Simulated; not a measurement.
# Ca2Ni2O8, r2SCAN: a self-consistent calculation at fixed positions

Program: an electronic-structure code (development build), plane waves with its own PAW datasets. The cell is a known structure type with other elements put in, at an estimated volume. It was generated, and needn't be a real material.

## Input

Lengths are in Å, energies in eV and positions fractional. Keys for the starting density, mixing and convergence are left out.

```yaml
crystal:
  lattice:
    - [0.0, 5.126665, 0.0]
    - [5.126665, 0.0, 0.0]
    - [2.563332, 2.563332, -5.560772]
  atoms:
    - { symbol: Ca, position: [0.875, 0.625, 0.75] }
    - { symbol: Ca, position: [0.125, 0.375, 0.25] }
    - { symbol: Ni, position: [0.375, 0.125, 0.75] }
    - { symbol: Ni, position: [0.625, 0.875, 0.25] }
    - { symbol: O, position: [0.2192, 0.3613, 0.5788] }
    - { symbol: O, position: [0.8613, 0.202, 0.0788] }
    - { symbol: O, position: [0.702, 0.0599, 0.5788] }
    - { symbol: O, position: [0.5599, 0.7192, 0.0788] }
    - { symbol: O, position: [0.7808, 0.6387, 0.4212] }
    - { symbol: O, position: [0.1387, 0.798, 0.9212] }
    - { symbol: O, position: [0.298, 0.9401, 0.4212] }
    - { symbol: O, position: [0.4401, 0.2808, 0.9212] }
kpoints:
  mp_grid: { grid: [4, 4, 3], shift: [0.5, 0.5, 0.5] }
magnetization:
  spin_polarized: false
scf:
  occupations: { method: fermi_dirac, width: 0.1121 }
  lower_state_search: "off"
hamiltonian:
  pseudopotentials: { kind: paw }
  xc: r2scan
basis:
  ecutwfc: 500
```

## Result

- Free energy: -19874.0128 eV per cell, -1656.1677 eV per atom (its zero depends on the PAW datasets)
- Energy extrapolated to zero smearing: -19873.8748 eV per cell
- Valence electrons: 104
- k-points at the start of the run: 24
- Spin: not polarised

Electrons near each atom are the smooth valence density's integral over a sphere (radii in Å: Ca 1.40, Ni 1.38, O 0.95). The spheres may overlap, only waves up to 11 Å⁻¹ are summed, and the values aren't ionic charges.

| Atom | Electrons |
|---|---|
| Ca 1 | 8.55 |
| Ca 2 | 8.55 |
| Ni 3 | 19.22 |
| Ni 4 | 19.22 |
| O 5 | 5.56 |
| O 6 | 5.56 |
| O 7 | 5.56 |
| O 8 | 5.56 |
| O 9 | 5.56 |
| O 10 | 5.56 |
| O 11 | 5.56 |
| O 12 | 5.56 |

Long-wave Fourier components of the smooth valence density, as its integral over the cell times exp(-iG·r), in electrons:

| h k l | d, Å | Re | Im |
|---|---|---|---|
| 0 1 1 | 4.656 | 15.6 | 0.00 |
| 1 0 1 | 4.656 | 15.6 | 0.00 |
| 0 1 0 | 4.656 | 15.6 | 0.00 |
| 1 0 0 | 4.656 | -15.6 | 0.00 |
| 1 1 0 | 3.037 | -38.5 | 0.00 |
| 1 1 2 | 3.037 | 38.5 | 0.00 |
| 1 -1 1 | 3.037 | 38.5 | 0.00 |
| 1 -1 -1 | 3.037 | -38.5 | 0.00 |
| 0 1 2 | 3.004 | -17.0 | 0.00 |
| 1 0 2 | 3.004 | 17.0 | 0.00 |
| 0 1 -1 | 3.004 | -17.0 | 0.00 |
| 1 0 -1 | 3.004 | -17.0 | 0.00 |
| 0 0 2 | 2.780 | -17.8 | 0.00 |
| 0 2 1 | 2.563 | 13.7 | 0.00 |

This state isn't known to be the ground state.
